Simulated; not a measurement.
# Sr4Bi4Zn2, a composed functional: a self-consistent calculation at fixed positions

Program: an electronic-structure code (development build), plane waves with its own PAW datasets. The cell is a known structure type with other elements put in, then strained and with its atoms displaced. It was generated, and needn't be a real material.

## Input

Lengths are in Å, energies in eV and positions fractional. Keys for the starting density, mixing and convergence are left out.

```yaml
crystal:
  lattice:
    - [-0.03023, 0.004305, 6.932854]
    - [7.02379, -3.711088, 3.433673]
    - [6.862158, 3.333558, -3.49476]
  atoms:
    - { symbol: Sr, position: [0.349958, 0.071649, 0.643458] }
    - { symbol: Sr, position: [0.748835, 0.928907, 0.321352] }
    - { symbol: Sr, position: [0.220919, 0.665426, 0.064615] }
    - { symbol: Sr, position: [0.722433, 0.399689, 0.876353] }
    - { symbol: Bi, position: [0.223629, 0.903905, 0.351227] }
    - { symbol: Bi, position: [0.729623, 0.155098, 0.589188] }
    - { symbol: Bi, position: [0.182338, 0.415637, 0.826974] }
    - { symbol: Bi, position: [0.786475, 0.59957, 0.196951] }
    - { symbol: Zn, position: [0.232258, 0.512723, 0.457618] }
    - { symbol: Zn, position: [0.703102, 0.516512, 0.457782] }
kpoints:
  mp_grid: { grid: [4, 3, 3], shift: [0.0, 0.5, 0.0] }
magnetization:
  spin_polarized: false
scf:
  occupations: { method: fermi_dirac, width: 0.041 }
  lower_state_search: "off"
hamiltonian:
  pseudopotentials: { kind: paw }
  xc: { exchange: r2scan, correlation: pbesol }
basis:
  ecutwfc: 500
```

## Result

- Free energy: -70619.0424 eV per cell, -7061.9042 eV per atom (its zero depends on the PAW datasets)
- Energy extrapolated to zero smearing: -70619.0423 eV per cell
- Valence electrons: 124
- k-points at the start of the run: 19
- Spin: not polarised

Electrons near each atom are the smooth valence density's integral over a sphere (radii in Å: Sr 1.40, Bi 1.40, Zn 1.40). The spheres may overlap, only waves up to 11 Å⁻¹ are summed, and the values aren't ionic charges.

| Atom | Electrons |
|---|---|
| Sr 1 | 8.01 |
| Sr 2 | 8.03 |
| Sr 3 | 8.01 |
| Sr 4 | 8.00 |
| Bi 5 | 13.00 |
| Bi 6 | 12.99 |
| Bi 7 | 12.97 |
| Bi 8 | 13.17 |
| Zn 9 | 11.25 |
| Zn 10 | 11.31 |

Long-wave Fourier components of the smooth valence density, as its integral over the cell times exp(-iG·r), in electrons:

| h k l | d, Å | Re | Im |
|---|---|---|---|
| 0 1 1 | 6.935 | 21.2 | 2.97 |
| 0 1 0 | 6.421 | -21.5 | 1.78 |
| 1 0 -1 | 6.223 | -0.01 | -0.06 |
| 1 1 0 | 6.180 | 1.36 | 1.57 |
| 0 0 1 | 6.145 | -24.7 | -8.46 |
| 1 0 0 | 4.942 | 1.91 | 1.69 |
| 1 1 -1 | 4.938 | 3.01 | 2.00 |
| 1 -1 -1 | 4.112 | 16.8 | 9.79 |
| 1 2 0 | 4.085 | 17.1 | 1.77 |
| 0 2 1 | 3.965 | -22.3 | 0.34 |
| 1 0 -2 | 3.963 | -18.4 | -7.69 |
| 1 1 1 | 3.943 | -16.3 | -3.65 |
| 1 -1 -2 | 3.862 | -5.24 | -1.80 |
| 1 2 1 | 3.831 | -3.41 | -1.28 |

This state isn't known to be the ground state.
